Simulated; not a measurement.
# Au4Lu4, PBE: a self-consistent calculation at fixed positions

Program: an electronic-structure code (development build), plane waves with its own PAW datasets. The cell is disordered. It was generated, and needn't be a real material.

## Input

Lengths are in Å, energies in eV and positions fractional. Keys for the starting density, mixing and convergence are left out.

```yaml
crystal:
  lattice:
    - [5.874411, 0.095551, 0.688628]
    - [1.023848, 4.547463, 0.365889]
    - [0.753688, -0.129849, 6.551429]
  atoms:
    - { symbol: Au, position: [0.338025, 0.993693, 0.84966] }
    - { symbol: Au, position: [0.903637, 0.972458, 0.868232] }
    - { symbol: Au, position: [0.591885, 0.513696, 0.917854] }
    - { symbol: Au, position: [0.273003, 0.693277, 0.229511] }
    - { symbol: Lu, position: [0.108051, 0.432612, 0.610296] }
    - { symbol: Lu, position: [0.985633, 0.405476, 0.091531] }
    - { symbol: Lu, position: [0.530673, 0.106561, 0.231963] }
    - { symbol: Lu, position: [0.615326, 0.549463, 0.500542] }
kpoints:
  mp_grid: { grid: [3, 4, 3], shift: [0.0, 0.5, 0.5] }
magnetization:
  spin_polarized: false
scf:
  occupations: { method: fermi_dirac }
  lower_state_search: "off"
hamiltonian:
  pseudopotentials: { kind: paw }
  xc: pbe
basis:
  ecutwfc: 420
```

## Result

- Free energy: -111526.6371 eV per cell, -13940.8296 eV per atom (its zero depends on the PAW datasets)
- Energy extrapolated to zero smearing: -111526.5346 eV per cell
- Valence electrons: 176
- k-points at the start of the run: 18
- Spin: not polarised

Electrons near each atom are the smooth valence density's integral over a sphere (radii in Å: Au 1.40, Lu 1.40). The spheres may overlap, only waves up to 11 Å⁻¹ are summed, and the values aren't ionic charges.

| Atom | Electrons |
|---|---|
| Au 1 | 18.15 |
| Au 2 | 18.05 |
| Au 3 | 18.28 |
| Au 4 | 18.18 |
| Lu 5 | 23.03 |
| Lu 6 | 23.12 |
| Lu 7 | 23.13 |
| Lu 8 | 23.07 |

Long-wave Fourier components of the smooth valence density, as its integral over the cell times exp(-iG·r), in electrons:

| h k l | d, Å | Re | Im |
|---|---|---|---|
| 0 0 1 | 6.418 | 19.8 | -2.45 |
| 1 0 0 | 5.604 | -10.2 | -4.92 |
| 1 0 1 | 4.761 | 8.86 | 20.0 |
| 0 1 0 | 4.534 | -29.7 | -7.91 |
| 1 1 0 | 4.004 | -8.74 | -17.6 |
| 1 0 -1 | 3.832 | 11.3 | -14.9 |
| 0 1 1 | 3.756 | 22.2 | -3.93 |
| 1 1 1 | 3.711 | 18.8 | -0.90 |
| 0 1 -1 | 3.652 | 27.1 | -7.16 |
| 0 0 2 | 3.209 | 0.41 | -6.22 |
| 1 -1 0 | 3.185 | -18.7 | 4.05 |
| 1 1 -1 | 3.151 | -9.53 | -5.11 |
| 1 0 2 | 3.087 | -3.23 | -5.09 |
| 1 -1 1 | 2.976 | -13.6 | 30.7 |

This state isn't known to be the ground state.
